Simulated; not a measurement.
# Na2As4In2Rb4, r2SCAN: a self-consistent calculation at fixed positions

Program: an electronic-structure code (development build), plane waves with its own PAW datasets. The cell is a known structure type with other elements put in, at an estimated volume, with no exact symmetry. It was generated, and needn't be a real material.

## Input

Lengths are in Å, energies in eV and positions fractional. Keys for the starting density, mixing and convergence are left out.

```yaml
crystal:
  lattice:
    - [0.01926647, -0.01969957, 6.92675421]
    - [6.79530773, -0.00809788, 0.01923246]
    - [3.37887851, 7.7046796, -3.47596202]
  atoms:
    - { symbol: Na, position: [0.19079, 0.065908, 0.947404] }
    - { symbol: Na, position: [0.735997, 0.028701, 0.987254] }
    - { symbol: As, position: [0.587231, 0.579222, 0.241762] }
    - { symbol: As, position: [0.372244, 0.39777, 0.776957] }
    - { symbol: As, position: [0.889142, 0.819644, 0.772231] }
    - { symbol: As, position: [0.058271, 0.170937, 0.173952] }
    - { symbol: In, position: [0.760368, 0.471276, 0.024047] }
    - { symbol: In, position: [0.227748, 0.516462, 0.047055] }
    - { symbol: Rb, position: [0.8262, 0.395189, 0.634937] }
    - { symbol: Rb, position: [0.17885, 0.517627, 0.411082] }
    - { symbol: Rb, position: [0.626429, 0.0872, 0.348395] }
    - { symbol: Rb, position: [0.325131, 0.933083, 0.647216] }
kpoints:
  mp_grid: { grid: [3, 3, 3], shift: [0.5, 0.5, 0.5] }
magnetization:
  spin_polarized: false
scf:
  occupations: { method: fermi_dirac }
  lower_state_search: "off"
hamiltonian:
  pseudopotentials: { kind: paw }
  xc: r2scan
basis:
  ecutwfc: 500
```

## Result

- Free energy: -46776.3827 eV per cell, -3898.0319 eV per atom (its zero depends on the PAW datasets)
- Energy extrapolated to zero smearing: -46776.3820 eV per cell
- Valence electrons: 140
- k-points at the start of the run: 14
- Spin: not polarised

Electrons near each atom are the smooth valence density's integral over a sphere (radii in Å: Na 1.40, As 1.40, In 1.40, Rb 1.40). The spheres may overlap, only waves up to 11 Å⁻¹ are summed, and the values aren't ionic charges.

| Atom | Electrons |
|---|---|
| Na 1 | 8.33 |
| Na 2 | 8.32 |
| As 3 | 14.06 |
| As 4 | 14.04 |
| As 5 | 13.98 |
| As 6 | 14.20 |
| In 7 | 11.42 |
| In 8 | 11.44 |
| Rb 9 | 7.51 |
| Rb 10 | 7.52 |
| Rb 11 | 7.51 |
| Rb 12 | 7.48 |

Long-wave Fourier components of the smooth valence density, as its integral over the cell times exp(-iG·r), in electrons:

| h k l | d, Å | Re | Im |
|---|---|---|---|
| 0 0 1 | 7.699 | 30.0 | 1.21 |
| 1 0 -1 | 6.330 | 4.31 | -2.87 |
| 1 0 0 | 6.303 | 4.63 | 0.40 |
| 0 1 0 | 6.222 | -17.5 | -11.3 |
| 0 1 1 | 6.211 | -11.5 | 1.14 |
| 1 1 0 | 4.864 | 4.92 | 0.98 |
| 1 -1 -1 | 4.837 | -1.55 | 0.22 |
| 1 0 -2 | 4.135 | 9.32 | 6.67 |
| 1 1 -1 | 4.123 | 29.1 | 3.61 |
| 1 0 1 | 4.112 | 12.9 | 4.21 |
| 1 1 1 | 4.102 | -21.5 | -9.43 |
| 0 1 -1 | 4.100 | 6.36 | -14.8 |
| 1 -1 -2 | 4.100 | -38.6 | -0.75 |
| 1 -1 0 | 4.092 | 24.8 | 6.22 |

This state isn't known to be the ground state.
